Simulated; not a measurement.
# ScHg, PBEsol: a self-consistent calculation at fixed positions

Program: an electronic-structure code (development build), plane waves with its own PAW datasets. The cell is a known structure type with other elements put in, then strained and with its atoms displaced. It was generated, and needn't be a real material.

## Input

Lengths are in Å, energies in eV and positions fractional. Keys for the starting density, mixing and convergence are left out.

```yaml
crystal:
  lattice:
    - [0.030395, 2.821937, 2.867372]
    - [2.745947, 0.019491, 2.878276]
    - [2.831839, 2.918733, -0.066401]
  atoms:
    - { symbol: Sc, position: [0.556455, 0.554911, 0.396504] }
    - { symbol: Hg, position: [0.96418, 0.015856, 0.015649] }
kpoints:
  mp_grid: { grid: [6, 6, 5], shift: [0.0, 0.0, 0.0] }
magnetization:
  spin_polarized: false
scf:
  occupations: { method: fermi_dirac }
  lower_state_search: "off"
hamiltonian:
  pseudopotentials: { kind: paw }
  xc: pbesol
basis:
  ecutwfc: 420
```

## Result

- Free energy: -15779.3976 eV per cell, -7889.6988 eV per atom (its zero depends on the PAW datasets)
- Energy extrapolated to zero smearing: -15779.3650 eV per cell
- Valence electrons: 31
- k-points at the start of the run: 92
- Spin: not polarised

Electrons near each atom are the smooth valence density's integral over a sphere (radii in Å: Sc 1.40, Hg 1.40). The spheres may overlap, only waves up to 11 Å⁻¹ are summed, and the values aren't ionic charges.

| Atom | Electrons |
|---|---|
| Sc 1 | 9.61 |
| Hg 2 | 18.82 |

Long-wave Fourier components of the smooth valence density, as its integral over the cell times exp(-iG·r), in electrons:

| h k l | d, Å | Re | Im |
|---|---|---|---|
| 0 0 1 | 3.381 | 8.11 | -5.58 |
| 1 1 1 | 3.280 | 6.63 | 0.69 |
| 0 1 0 | 3.245 | 6.92 | 0.95 |
| 1 0 0 | 3.231 | 6.65 | 5.31 |
| 1 1 0 | 2.905 | 16.6 | -2.36 |
| 1 0 1 | 2.858 | 17.5 | 3.24 |
| 0 1 1 | 2.772 | 16.9 | -0.56 |
| 0 1 -1 | 2.064 | 10.4 | -3.61 |
| 1 1 2 | 2.032 | 11.3 | 1.80 |
| 1 0 -1 | 2.024 | 9.66 | -1.03 |
| 2 1 1 | 2.011 | 11.3 | 0.31 |
| 1 2 1 | 1.987 | 11.4 | -2.12 |
| 1 -1 0 | 1.950 | 11.0 | 2.33 |
| 1 1 -1 | 1.771 | 5.29 | 4.73 |

This state isn't known to be the ground state.
